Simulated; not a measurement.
# K2As2O6, r2SCAN with spin-orbit coupling: a self-consistent calculation at fixed positions

Program: an electronic-structure code (development build), plane waves with its own PAW datasets. The cell is a known structure type with other elements put in, at an estimated volume. It was generated, and needn't be a real material.

## Input

Lengths are in Å, energies in eV and positions fractional. Keys for the starting density, mixing and convergence are left out.

```yaml
crystal:
  lattice:
    - [2.043894, -4.77681, 0.0]
    - [2.043894, -1.951135, -4.360164]
    - [4.560036, 4.77681, 0.0]
  atoms:
    - { symbol: K, position: [0.712, 0.644, 0.068] }
    - { symbol: K, position: [0.288, 0.356, 0.932] }
    - { symbol: As, position: [0.322, 0.839, 0.483] }
    - { symbol: As, position: [0.678, 0.161, 0.517] }
    - { symbol: O, position: [0.75, 0.77, 0.66] }
    - { symbol: O, position: [0.14, 0.09, 0.66] }
    - { symbol: O, position: [0.43, 0.48, 0.66] }
    - { symbol: O, position: [0.25, 0.23, 0.34] }
    - { symbol: O, position: [0.86, 0.91, 0.34] }
    - { symbol: O, position: [0.57, 0.52, 0.34] }
kpoints:
  mp_grid: { grid: [5, 4, 3], shift: [0.0, 0.5, 0.0] }
magnetization:
  noncollinear: true
  spin_orbit: true
scf:
  occupations: { method: fermi_dirac }
hamiltonian:
  pseudopotentials: { kind: paw_fr }
  xc: r2scan
basis:
  ecutwfc: 500
```

## Result

- Free energy: -16215.1441 eV per cell, -1621.5144 eV per atom (its zero depends on the PAW datasets)
- Energy extrapolated to zero smearing: -16215.1440 eV per cell
- Valence electrons: 84
- k-points at the start of the run: 30
- Spin: spinor wavefunctions, with every site's spin moment under 0.01 μB

Electrons near each atom are the smooth valence density's integral over a sphere (radii in Å: K 1.40, As 1.40, O 0.95). The spheres may overlap, only waves up to 11 Å⁻¹ are summed, and the values aren't ionic charges.

| Atom | Electrons |
|---|---|
| K 1 | 7.99 |
| K 2 | 7.99 |
| As 3 | 14.91 |
| As 4 | 14.91 |
| O 5 | 5.68 |
| O 6 | 5.68 |
| O 7 | 5.68 |
| O 8 | 5.68 |
| O 9 | 5.68 |
| O 10 | 5.68 |

Long-wave Fourier components of the smooth valence density, as the integral over the cell of the density times exp(-iG·r), in electrons:

| h k l | d, Å | Re | Im |
|---|---|---|---|
| 0 0 1 | 5.883 | -30.5 | 0.00 |
| 1 0 -1 | 4.360 | 3.98 | 0.00 |
| 1 1 0 | 4.360 | 3.98 | 0.00 |
| 0 1 0 | 4.360 | 3.98 | 0.00 |
| 0 1 1 | 4.009 | -15.7 | 0.00 |
| 1 0 0 | 4.009 | -15.7 | 0.00 |
| 1 1 -1 | 4.009 | -15.7 | 0.00 |
| 1 0 -2 | 3.151 | -19.0 | 0.00 |
| 1 1 1 | 3.151 | -19.0 | 0.00 |
| 0 1 -1 | 3.151 | -19.0 | 0.00 |
| 0 0 2 | 2.942 | 14.0 | 0.00 |
| 0 1 2 | 2.777 | 10.5 | 0.00 |
| 1 0 1 | 2.777 | 10.5 | 0.00 |
| 1 1 -2 | 2.777 | 10.5 | 0.00 |

This state isn't known to be the ground state.
